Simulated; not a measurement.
# Cm4O8, PBE: a self-consistent calculation at fixed positions

Program: an electronic-structure code (development build), plane waves with its own PAW datasets. The cell is disordered. It was generated, and needn't be a real material.

## Input

Lengths are in Å, energies in eV and positions fractional. Keys for the starting density, mixing and convergence are left out.

```yaml
crystal:
  lattice:
    - [4.98466, 0.190838, -0.21575]
    - [0.422204, 5.922874, 0.221185]
    - [-0.242007, 1.027611, 5.684158]
  atoms:
    - { symbol: Cm, position: [0.919136, 0.374876, 0.190965] }
    - { symbol: Cm, position: [0.464675, 0.875143, 0.714745] }
    - { symbol: Cm, position: [0.842593, 0.232361, 0.713496] }
    - { symbol: Cm, position: [0.361806, 0.704429, 0.243363] }
    - { symbol: O, position: [0.016393, 0.833842, 0.833973] }
    - { symbol: O, position: [0.212465, 0.555631, 0.90193] }
    - { symbol: O, position: [0.271923, 0.245943, 0.950021] }
    - { symbol: O, position: [0.353771, 0.279427, 0.484546] }
    - { symbol: O, position: [0.866512, 0.603076, 0.782094] }
    - { symbol: O, position: [0.092881, 0.707057, 0.577187] }
    - { symbol: O, position: [0.396442, 0.472455, 0.679516] }
    - { symbol: O, position: [0.801859, 0.625936, 0.466027] }
kpoints:
  mp_grid: { grid: [4, 3, 3], shift: [0.0, 0.0, 0.5] }
magnetization:
  spin_polarized: false
scf:
  occupations: { method: fermi_dirac }
  lower_state_search: "off"
hamiltonian:
  pseudopotentials: { kind: paw }
  xc: pbe
basis:
  ecutwfc: 420
```

## Result

- Free energy: -69282.8555 eV per cell, -5773.5713 eV per atom (its zero depends on the PAW datasets)
- Energy extrapolated to zero smearing: -69281.9657 eV per cell
- Valence electrons: 120
- k-points at the start of the run: 19
- Spin: not polarised

Electrons near each atom are the smooth valence density's integral over a sphere (radii in Å: Cm 1.40, O 0.95). The spheres may overlap, only waves up to 11 Å⁻¹ are summed, and the values aren't ionic charges.

| Atom | Electrons |
|---|---|
| Cm 1 | 15.62 |
| Cm 2 | 15.65 |
| Cm 3 | 15.66 |
| Cm 4 | 15.60 |
| O 5 | 5.61 |
| O 6 | 5.58 |
| O 7 | 5.48 |
| O 8 | 5.51 |
| O 9 | 5.65 |
| O 10 | 5.58 |
| O 11 | 5.51 |
| O 12 | 5.58 |

Long-wave Fourier components of the smooth valence density, as the integral over the cell of the density times exp(-iG·r), in electrons:

| h k l | d, Å | Re | Im |
|---|---|---|---|
| 0 1 0 | 5.761 | -21.0 | 6.70 |
| 0 0 1 | 5.621 | -5.12 | 21.1 |
| 1 0 0 | 4.938 | 5.22 | -7.80 |
| 0 1 1 | 4.559 | -1.20 | 9.02 |
| 1 1 0 | 4.009 | 2.86 | -14.2 |
| 1 0 -1 | 3.915 | 12.9 | -4.27 |
| 0 1 -1 | 3.641 | -0.46 | -16.4 |
| 1 -1 0 | 3.534 | -24.0 | 12.1 |
| 1 0 1 | 3.534 | 2.36 | -5.48 |
| 1 1 1 | 3.378 | -11.3 | -3.46 |
| 1 -1 -1 | 3.321 | -5.68 | 4.81 |
| 1 1 -1 | 3.161 | 9.79 | -0.10 |
| 0 2 0 | 2.881 | -22.6 | 4.68 |
| 0 2 1 | 2.830 | 2.88 | 5.37 |

This state isn't known to be the ground state. Spin polarisation was switched off, and a magnetic state may lie much lower.
